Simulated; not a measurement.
# Fe4B4, a composed functional: a self-consistent calculation at fixed positions

Program: an electronic-structure code (development build), plane waves with its own PAW datasets. The cell matches entry 4003012 of the Crystallography Open Database, at 1.017 times its volume per atom.

## Input

Lengths are in Å, energies in eV and positions fractional. Keys for the starting density, mixing and convergence are left out.

```yaml
crystal:
  lattice:
    - [5.5330023, 0.0, 0.0]
    - [0.0, 2.96485721, 0.0]
    - [0.0, 0.0, 4.08246734]
  atoms:
    - { symbol: Fe, position: [0.17709, 0.25, 0.11988] }
    - { symbol: Fe, position: [0.32291, 0.75, 0.61988] }
    - { symbol: Fe, position: [0.67709, 0.25, 0.38012] }
    - { symbol: Fe, position: [0.82291, 0.75, 0.88012] }
    - { symbol: B, position: [0.0363, 0.25, 0.6141] }
    - { symbol: B, position: [0.4637, 0.75, 0.1141] }
    - { symbol: B, position: [0.5363, 0.25, 0.8859] }
    - { symbol: B, position: [0.9637, 0.75, 0.3859] }
kpoints:
  mp_grid: { grid: [3, 6, 5], shift: [0.0, 0.5, 0.0] }
magnetization:
  spin_polarized: false
scf:
  occupations: { method: gaussian, width: 0.0124 }
  lower_state_search: "off"
hamiltonian:
  pseudopotentials: { kind: paw }
  xc: { exchange: pbe, correlation: pbe }
basis:
  ecutwfc: 420
```

## Result

- Free energy: -18547.7235 eV per cell, -2318.4654 eV per atom (its zero depends on the PAW datasets)
- Energy extrapolated to zero smearing: -18547.7228 eV per cell
- Valence electrons: 76
- k-points at the start of the run: 18
- Spin: not polarised

Electrons near each atom are the smooth valence density's integral over a sphere (radii in Å: Fe 1.40, B 1.15). The spheres may overlap, only waves up to 11 Å⁻¹ are summed, and the values aren't ionic charges.

| Atom | Electrons |
|---|---|
| Fe 1 | 16.39 |
| Fe 2 | 16.39 |
| Fe 3 | 16.39 |
| Fe 4 | 16.39 |
| B 5 | 3.32 |
| B 6 | 3.32 |
| B 7 | 3.32 |
| B 8 | 3.32 |

Long-wave Fourier components of the smooth valence density, as its integral over the cell times exp(-iG·r), in electrons:

| h k l | d, Å | Re | Im |
|---|---|---|---|
| 1 0 1 | 3.285 | 10.9 | 0.00 |
| 1 0 -1 | 3.285 | 10.9 | 0.00 |
| 2 0 0 | 2.767 | -22.2 | 0.00 |
| 0 1 1 | 2.399 | -24.6 | 0.00 |
| 0 1 -1 | 2.399 | 24.6 | 0.00 |
| 2 0 1 | 2.290 | -19.6 | 0.00 |
| 2 0 -1 | 2.290 | 19.6 | 0.00 |
| 1 1 1 | 2.201 | -23.5 | 0.00 |
| 1 1 -1 | 2.201 | -23.5 | 0.00 |
| 1 -1 1 | 2.201 | 23.5 | 0.00 |
| 1 -1 -1 | 2.201 | 23.5 | 0.00 |
| 0 0 2 | 2.041 | 2.52 | 0.00 |
| 2 1 0 | 2.023 | -27.8 | 0.00 |
| 2 -1 0 | 2.023 | 27.8 | 0.00 |

This state isn't known to be the ground state.
